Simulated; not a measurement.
# Co4Sn4Er4, PBE: a self-consistent calculation at fixed positions

Program: an electronic-structure code (development build), plane waves with its own PAW datasets. The cell is a known structure type with other elements put in, then strained and with its atoms displaced. It was generated, and needn't be a real material.

## Input

Lengths are in Å, energies in eV and positions fractional. Keys for the starting density, mixing and convergence are left out.

```yaml
crystal:
  lattice:
    - [7.259384, 0.065731, -0.079043]
    - [0.041005, 4.54369, 0.051808]
    - [-0.079122, 0.083131, 7.279034]
  atoms:
    - { symbol: Co, position: [0.802949, 0.253739, 0.611101] }
    - { symbol: Co, position: [0.692958, 0.756183, 0.108449] }
    - { symbol: Co, position: [0.303187, 0.241948, 0.890065] }
    - { symbol: Co, position: [0.202923, 0.756128, 0.390348] }
    - { symbol: Sn, position: [0.163857, 0.246954, 0.577262] }
    - { symbol: Sn, position: [0.336033, 0.751925, 0.082789] }
    - { symbol: Sn, position: [0.66924, 0.243636, 0.930217] }
    - { symbol: Sn, position: [0.83759, 0.745544, 0.423926] }
    - { symbol: Er, position: [0.011019, 0.246667, 0.17693] }
    - { symbol: Er, position: [0.484064, 0.750323, 0.684508] }
    - { symbol: Er, position: [0.518572, 0.246248, 0.319769] }
    - { symbol: Er, position: [0.982393, 0.748849, 0.816908] }
kpoints:
  mp_grid: { grid: [3, 4, 3], shift: [0.5, 0.5, 0.5] }
magnetization:
  spin_polarized: false
scf:
  occupations: { method: fermi_dirac }
  lower_state_search: "off"
hamiltonian:
  pseudopotentials: { kind: paw }
  xc: pbe
basis:
  ecutwfc: 420
```

## Result

- Free energy: -92950.1715 eV per cell, -7745.8476 eV per atom (its zero depends on the PAW datasets)
- Energy extrapolated to zero smearing: -92948.9564 eV per cell
- Valence electrons: 212
- k-points at the start of the run: 18
- Spin: not polarised

Electrons near each atom are the smooth valence density's integral over a sphere (radii in Å: Co 1.39, Sn 1.40, Er 1.40). The spheres may overlap, only waves up to 11 Å⁻¹ are summed, and the values aren't ionic charges.

| Atom | Electrons |
|---|---|
| Co 1 | 16.68 |
| Co 2 | 16.73 |
| Co 3 | 16.67 |
| Co 4 | 16.69 |
| Sn 5 | 12.49 |
| Sn 6 | 12.52 |
| Sn 7 | 12.53 |
| Sn 8 | 12.48 |
| Er 9 | 20.05 |
| Er 10 | 20.02 |
| Er 11 | 20.04 |
| Er 12 | 20.04 |

Long-wave Fourier components of the smooth valence density, as its integral over the cell times exp(-iG·r), in electrons:

| h k l | d, Å | Re | Im |
|---|---|---|---|
| 0 0 1 | 7.276 | 0.71 | -0.05 |
| 1 0 0 | 7.257 | -0.44 | 1.00 |
| 1 0 -1 | 5.196 | -4.99 | -0.28 |
| 1 0 1 | 5.083 | -4.52 | 1.98 |
| 0 1 0 | 4.542 | 2.73 | 0.01 |
| 0 1 1 | 3.894 | -5.34 | -1.45 |
| 1 1 0 | 3.883 | 0.28 | -2.28 |
| 1 -1 0 | 3.819 | -1.99 | -0.02 |
| 0 1 -1 | 3.814 | 7.81 | 0.32 |
| 0 0 2 | 3.638 | -10.2 | -1.20 |
| 2 0 0 | 3.629 | 1.67 | 1.51 |
| 1 1 1 | 3.437 | -14.1 | -1.82 |
| 1 -1 -1 | 3.425 | 13.3 | 0.68 |
| 1 1 -1 | 3.414 | -14.7 | 1.78 |

This state isn't known to be the ground state.
